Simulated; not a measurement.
# Sn4Ni4Sc4, a composed functional: a self-consistent calculation at fixed positions

Program: an electronic-structure code (development build), plane waves with its own PAW datasets. The cell is strained, with displaced atoms. It was generated, and needn't be a real material.

## Input

Lengths are in Å, energies in eV and positions fractional. Keys for the starting density, mixing and convergence are left out.

```yaml
crystal:
  lattice:
    - [6.55873, 0.018382, -0.029124]
    - [0.012022, 4.255291, 0.014058]
    - [-0.033128, 0.024449, 7.375963]
  atoms:
    - { symbol: Sn, position: [0.198363, 0.22894, 0.596443] }
    - { symbol: Sn, position: [0.288211, 0.711664, 0.095691] }
    - { symbol: Sn, position: [0.683614, 0.233166, 0.896237] }
    - { symbol: Sn, position: [0.779745, 0.756184, 0.419542] }
    - { symbol: Ni, position: [0.78057, 0.239151, 0.53353] }
    - { symbol: Ni, position: [0.715578, 0.760951, 0.061378] }
    - { symbol: Ni, position: [0.296614, 0.291431, 0.929264] }
    - { symbol: Ni, position: [0.228247, 0.70878, 0.425286] }
    - { symbol: Sc, position: [0.549934, 0.266345, 0.295327] }
    - { symbol: Sc, position: [0.955528, 0.742418, 0.781716] }
    - { symbol: Sc, position: [0.038196, 0.214563, 0.214387] }
    - { symbol: Sc, position: [0.465463, 0.782062, 0.712204] }
kpoints:
  mp_grid: { grid: [3, 4, 3], shift: [0.5, 0.5, 0.0] }
magnetization:
  spin_polarized: false
scf:
  occupations: { method: fermi_dirac }
  lower_state_search: "off"
hamiltonian:
  pseudopotentials: { kind: paw }
  xc: { exchange: pbe, correlation: pbe }
basis:
  ecutwfc: 420
```

## Result

- Free energy: -56003.5352 eV per cell, -4666.9613 eV per atom (its zero depends on the PAW datasets)
- Energy extrapolated to zero smearing: -56003.4466 eV per cell
- Valence electrons: 172
- k-points at the start of the run: 18
- Spin: not polarised

Electrons near each atom are the smooth valence density's integral over a sphere (radii in Å: Sn 1.40, Ni 1.38, Sc 1.40). The spheres may overlap, only waves up to 11 Å⁻¹ are summed, and the values aren't ionic charges.

| Atom | Electrons |
|---|---|
| Sn 1 | 12.64 |
| Sn 2 | 12.74 |
| Sn 3 | 12.65 |
| Sn 4 | 12.79 |
| Ni 5 | 18.20 |
| Ni 6 | 17.84 |
| Ni 7 | 18.05 |
| Ni 8 | 17.88 |
| Sc 9 | 9.77 |
| Sc 10 | 9.64 |
| Sc 11 | 9.59 |
| Sc 12 | 9.70 |

Long-wave Fourier components of the smooth valence density, as its integral over the cell times exp(-iG·r), in electrons:

| h k l | d, Å | Re | Im |
|---|---|---|---|
| 0 0 1 | 7.376 | -2.61 | -1.47 |
| 1 0 0 | 6.559 | -4.65 | 1.15 |
| 1 0 -1 | 4.923 | -16.1 | -0.97 |
| 1 0 1 | 4.879 | -13.9 | -4.23 |
| 0 1 0 | 4.255 | -3.29 | -0.13 |
| 0 1 1 | 3.696 | 11.7 | 4.85 |
| 0 0 2 | 3.688 | 30.6 | 6.90 |
| 0 1 -1 | 3.675 | -16.5 | -0.35 |
| 1 1 0 | 3.579 | 1.66 | 11.1 |
| 1 -1 0 | 3.561 | 1.66 | 10.1 |
| 2 0 0 | 3.279 | -57.3 | -1.85 |
| 1 0 -2 | 3.227 | -4.82 | 9.83 |
| 1 1 1 | 3.221 | -24.5 | -1.93 |
| 1 -1 -1 | 3.220 | 21.8 | -2.21 |

This state isn't known to be the ground state.
